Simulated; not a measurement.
# Sb4As2S4, PBE: a self-consistent calculation at fixed positions

Program: an electronic-structure code (development build), plane waves with its own PAW datasets. The cell matches entry 9001702 of the Crystallography Open Database, at 0.972 times its volume per atom.

## Input

Lengths are in Å, energies in eV and positions fractional. Keys for the starting density, mixing and convergence are left out.

```yaml
crystal:
  lattice:
    - [0.0, 3.921823, 0.0]
    - [5.324526, -1.960911, 0.0]
    - [-0.046717, 1.960911, -11.190559]
  atoms:
    - { symbol: Sb, position: [0.9548, 0.7341, 0.8245] }
    - { symbol: Sb, position: [0.0452, 0.2659, 0.1755] }
    - { symbol: Sb, position: [0.8119, 0.2259, 0.6021] }
    - { symbol: Sb, position: [0.1881, 0.7741, 0.3979] }
    - { symbol: As, position: [0.3942, 0.7728, 0.9844] }
    - { symbol: As, position: [0.6058, 0.2272, 0.0156] }
    - { symbol: S, position: [0.2114, 0.1852, 0.7624] }
    - { symbol: S, position: [0.7886, 0.8148, 0.2376] }
    - { symbol: S, position: [0.5937, 0.779, 0.5916] }
    - { symbol: S, position: [0.4063, 0.221, 0.4084] }
kpoints:
  mp_grid: { grid: [5, 4, 2], shift: [0.0, 0.5, 0.5] }
magnetization:
  spin_polarized: false
scf:
  occupations: { method: fermi_dirac }
  lower_state_search: "off"
hamiltonian:
  pseudopotentials: { kind: paw }
  xc: pbe
basis:
  ecutwfc: 420
```

## Result

- Free energy: -39259.7552 eV per cell, -3925.9755 eV per atom (its zero depends on the PAW datasets)
- Energy extrapolated to zero smearing: -39259.7521 eV per cell
- Valence electrons: 114
- k-points at the start of the run: 20
- Spin: not polarised

Electrons near each atom are the smooth valence density's integral over a sphere (radii in Å: Sb 1.40, As 1.40, S 1.32). The spheres may overlap, only waves up to 11 Å⁻¹ are summed, and the values aren't ionic charges.

| Atom | Electrons |
|---|---|
| Sb 1 | 13.05 |
| Sb 2 | 13.05 |
| Sb 3 | 12.98 |
| Sb 4 | 12.98 |
| As 5 | 14.03 |
| As 6 | 14.03 |
| S 7 | 5.30 |
| S 8 | 5.30 |
| S 9 | 5.32 |
| S 10 | 5.32 |

Long-wave Fourier components of the smooth valence density, as its integral over the cell times exp(-iG·r), in electrons:

| h k l | d, Å | Re | Im |
|---|---|---|---|
| 0 0 1 | 11.191 | 10.2 | 0.00 |
| 0 0 2 | 5.595 | 12.5 | 0.00 |
| 0 1 0 | 5.324 | 10.2 | 0.00 |
| 0 1 -1 | 4.816 | 4.82 | 0.00 |
| 0 1 1 | 4.800 | -7.62 | 0.00 |
| 0 1 -2 | 3.865 | 36.6 | 0.00 |
| 0 1 2 | 3.849 | -30.3 | 0.00 |
| 0 0 3 | 3.730 | 7.95 | 0.00 |
| 1 -1 1 | 3.632 | 5.51 | 0.00 |
| 1 0 0 | 3.632 | 5.51 | 0.00 |
| 1 0 1 | 3.631 | -20.4 | 0.00 |
| 1 -1 0 | 3.631 | -20.4 | 0.00 |
| 1 -1 -1 | 3.299 | -9.68 | 0.00 |
| 1 0 2 | 3.299 | -9.68 | 0.00 |

This state isn't known to be the ground state.
